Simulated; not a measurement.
# Al4Hg2S8, a composed functional: a self-consistent calculation at fixed positions

Program: an electronic-structure code (development build), plane waves with its own PAW datasets. The cell is a slab in vacuum. It was generated, and needn't be a real material.

## Input

Lengths are in Å, energies in eV and positions fractional. Keys for the starting density, mixing and convergence are left out.

```yaml
crystal:
  lattice:
    - [5.47602, 0.0, 0.0]
    - [2.888953, 5.77799, 0.0]
    - [0.0, 0.0, 22.458476]
  atoms:
    - { symbol: Al, position: [0.436822, 0.076709, 0.04925] }
    - { symbol: Al, position: [0.245464, 0.577678, 0.257679] }
    - { symbol: Hg, position: [0.833326, 0.36105, 0.164678] }
    - { symbol: Hg, position: [0.617675, 0.806287, 0.383516] }
    - { symbol: Al, position: [0.188871, 0.681921, 0.091593] }
    - { symbol: Al, position: [0.929144, 0.221065, 0.315083] }
    - { symbol: S, position: [0.409347, 0.744984, 0.028627] }
    - { symbol: S, position: [0.182905, 0.242217, 0.249996] }
    - { symbol: S, position: [0.030301, 0.41695, 0.054902] }
    - { symbol: S, position: [0.780769, 0.903206, 0.274238] }
    - { symbol: S, position: [0.677736, 0.04618, 0.127943] }
    - { symbol: S, position: [0.518352, 0.460298, 0.341456] }
    - { symbol: S, position: [0.41974, 0.666914, 0.185172] }
    - { symbol: S, position: [0.18582, 0.107369, 0.392457] }
kpoints:
  mp_grid: { grid: [4, 3, 1], shift: [0.0, 0.5, 0.0] }
magnetization:
  spin_polarized: false
scf:
  occupations: { method: fermi_dirac, width: 0.0422 }
  lower_state_search: "off"
hamiltonian:
  pseudopotentials: { kind: paw }
  xc: { exchange: r2scan, correlation: pbesol }
basis:
  ecutwfc: 500
```

## Result

- Free energy: -37130.6830 eV per cell, -2652.1916 eV per atom (its zero depends on the PAW datasets)
- Energy extrapolated to zero smearing: -37130.6830 eV per cell
- Valence electrons: 100
- k-points at the start of the run: 7
- Spin: not polarised

Electrons near each atom are the smooth valence density's integral over a sphere (radii in Å: Al 1.40, Hg 1.40, S 1.32). The spheres may overlap, only waves up to 11 Å⁻¹ are summed, and the values aren't ionic charges.

| Atom | Electrons |
|---|---|
| Al 1 | 2.21 |
| Al 2 | 2.38 |
| Hg 3 | 18.63 |
| Hg 4 | 18.51 |
| Al 5 | 2.27 |
| Al 6 | 2.72 |
| S 7 | 5.56 |
| S 8 | 5.54 |
| S 9 | 5.34 |
| S 10 | 5.23 |
| S 11 | 5.34 |
| S 12 | 5.48 |
| S 13 | 5.63 |
| S 14 | 5.50 |

Long-wave Fourier components of the smooth valence density, as its integral over the cell times exp(-iG·r), in electrons:

| h k l | d, Å | Re | Im |
|---|---|---|---|
| 0 0 1 | 22.459 | 8.31 | -71.5 |
| 0 0 2 | 11.229 | -15.0 | -2.43 |
| 0 0 3 | 7.486 | 4.05 | -21.1 |
| 0 1 0 | 5.778 | -4.30 | 1.74 |
| 0 0 4 | 5.615 | -24.5 | 5.92 |
| 0 1 1 | 5.596 | -15.1 | -7.20 |
| 0 1 -1 | 5.596 | -9.39 | -15.7 |
| 0 1 2 | 5.138 | -15.4 | 25.3 |
| 0 1 -2 | 5.138 | 24.6 | -5.59 |
| 1 1 0 | 4.998 | -8.92 | -26.7 |
| 1 0 0 | 4.898 | -8.42 | 17.6 |
| 1 1 1 | 4.879 | -6.60 | 2.78 |
| 1 1 -1 | 4.879 | 28.9 | -5.62 |
| 1 0 1 | 4.785 | 26.3 | 2.39 |

This state isn't known to be the ground state.
